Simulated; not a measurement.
# Cd2Na, PBE0 with spin-orbit coupling: a self-consistent calculation at fixed positions

Program: an electronic-structure code (development build), plane waves with its own PAW datasets. The cell is a known structure type with other elements put in, at an estimated volume. It was generated, and needn't be a real material.

## Input

Lengths are in Å, energies in eV and positions fractional. Keys for the starting density, mixing and convergence are left out.

```yaml
crystal:
  lattice:
    - [2.458373, 4.258025, 0.0]
    - [-2.458373, 4.258025, 0.0]
    - [0.0, 0.0, 3.158293]
  atoms:
    - { symbol: Cd, position: [0.3333, 0.3334, 0.5] }
    - { symbol: Cd, position: [0.6666, 0.6667, 0.5] }
    - { symbol: Na, position: [0.0, 0.0, 0.0] }
kpoints:
  mp_grid: { grid: [3, 3, 3], shift: [0, 0, 0] }
magnetization:
  noncollinear: true
  spin_orbit: true
scf:
  occupations: { method: fermi_dirac }
hamiltonian:
  pseudopotentials: { kind: paw_fr }
  xc: pbe0
basis:
  ecutwfc: 420
```

## Result

The hybrid ran on the mesh above. Its free energy and density were then corrected to a 4×4×6 mesh, by adding the change that a PBE run showed between the two meshes.

- Free energy: -18000.1076 eV per cell, -6000.0359 eV per atom (its zero depends on the PAW datasets)
- Valence electrons: 49
- k-points at the start of the run: 8
- Spin: spinor wavefunctions, with every site's spin moment under 0.01 μB

Electrons near each atom are the smooth valence density's integral over a sphere (radii in Å: Cd 1.40, Na 1.40). The spheres may overlap, only waves up to 11 Å⁻¹ are summed, and the values aren't ionic charges.

| Atom | Electrons |
|---|---|
| Cd 1 | 18.79 |
| Cd 2 | 18.79 |
| Na 3 | 8.35 |

Long-wave Fourier components of the smooth valence density, as the integral over the cell of the density times exp(-iG·r), in electrons:

| h k l | d, Å | Re | Im |
|---|---|---|---|
| 0 1 0 | 4.258 | -8.67 | 0.01 |
| 1 0 0 | 4.258 | -8.67 | -0.01 |
| 1 1 0 | 4.258 | -8.67 | 0.00 |
| 0 0 1 | 3.158 | -21.1 | 0.00 |
| 0 1 1 | 2.537 | 18.0 | 0.00 |
| 0 1 -1 | 2.537 | 18.0 | 0.00 |
| 1 0 1 | 2.537 | 18.0 | 0.00 |
| 1 0 -1 | 2.537 | 18.0 | 0.00 |
| 1 1 1 | 2.537 | 18.0 | 0.00 |
| 1 1 -1 | 2.537 | 18.0 | 0.00 |
| 1 -1 0 | 2.458 | 29.0 | 0.01 |
| 1 2 0 | 2.458 | 29.0 | -0.01 |
| 2 1 0 | 2.458 | 29.0 | 0.01 |
| 0 2 0 | 2.129 | -4.31 | 0.01 |

This state isn't known to be the ground state.
